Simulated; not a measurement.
# Fe2, PBE: a self-consistent calculation at fixed positions

Program: an electronic-structure code (development build), plane waves with its own PAW datasets. The cell is a known structure type with other elements put in, at an estimated volume. It was generated, and needn't be a real material.

## Input

Lengths are in Å, energies in eV and positions fractional. Keys for the starting density, mixing and convergence are left out.

```yaml
crystal:
  lattice:
    - [2.52171389, 0.0848224, 0.02122253]
    - [-1.22850179, 2.14811528, -0.02704448]
    - [-0.02796306, -0.06273534, 3.88601482]
  atoms:
    - { symbol: Fe, position: [0.357546332, 0.668956789, 0.240619319], spin: 2.9, spin_axis: [-0.44908, -0.19812, 0.87125] }
    - { symbol: Fe, position: [0.70079524, 0.332782656, 0.738693361], spin: 2.9, spin_axis: [-0.40847, -0.89882, 0.15896] }
kpoints:
  mp_grid: { grid: [8, 8, 5], shift: [0.5, 0.5, 0.5] }
magnetization:
  noncollinear: true
  spin_orbit: false
scf:
  occupations: { method: fermi_dirac }
hamiltonian:
  pseudopotentials: { kind: paw }
  xc: pbe
basis:
  ecutwfc: 420
```

## Result

The moments were held by a constraint that the input above leaves out: spin_locking {"lock_directions": true}.

- Free energy: -8960.7637 eV per cell, -4480.3818 eV per atom (its zero depends on the PAW datasets)
- Energy extrapolated to zero smearing: -8960.7125 eV per cell
- Valence electrons: 32
- k-points at the start of the run: 160
- Spin: spinor wavefunctions, with every site's spin moment under 0.01 μB

Electrons near each atom are the smooth valence density's integral over a sphere (radii in Å: Fe 1.40). The spheres may overlap, only waves up to 11 Å⁻¹ are summed, and the values aren't ionic charges.

| Atom | Electrons |
|---|---|
| Fe 1 | 16.25 |
| Fe 2 | 16.25 |

Long-wave Fourier components of the smooth valence density, as its integral over the cell times exp(-iG·r), in electrons:

| h k l | d, Å | Re | Im |
|---|---|---|---|
| 0 0 1 | 3.885 | -0.16 | -0.01 |
| 1 0 0 | 2.231 | -8.59 | 1.59 |
| 0 1 0 | 2.188 | -8.93 | 0.05 |
| 1 -1 0 | 2.140 | -9.35 | 1.68 |
| 1 0 -1 | 1.944 | 13.9 | -3.52 |
| 0 0 2 | 1.943 | -16.0 | -2.09 |
| 1 0 1 | 1.926 | -14.0 | 1.66 |
| 0 1 -1 | 1.926 | -13.9 | 0.98 |
| 0 1 1 | 1.887 | 13.7 | 0.81 |
| 1 -1 1 | 1.885 | 13.2 | -1.50 |
| 1 -1 -1 | 1.864 | -12.7 | 3.13 |
| 1 0 -2 | 1.473 | 5.05 | -1.64 |
| 0 1 -2 | 1.470 | 5.71 | -0.78 |
| 1 0 2 | 1.458 | 5.45 | -0.29 |
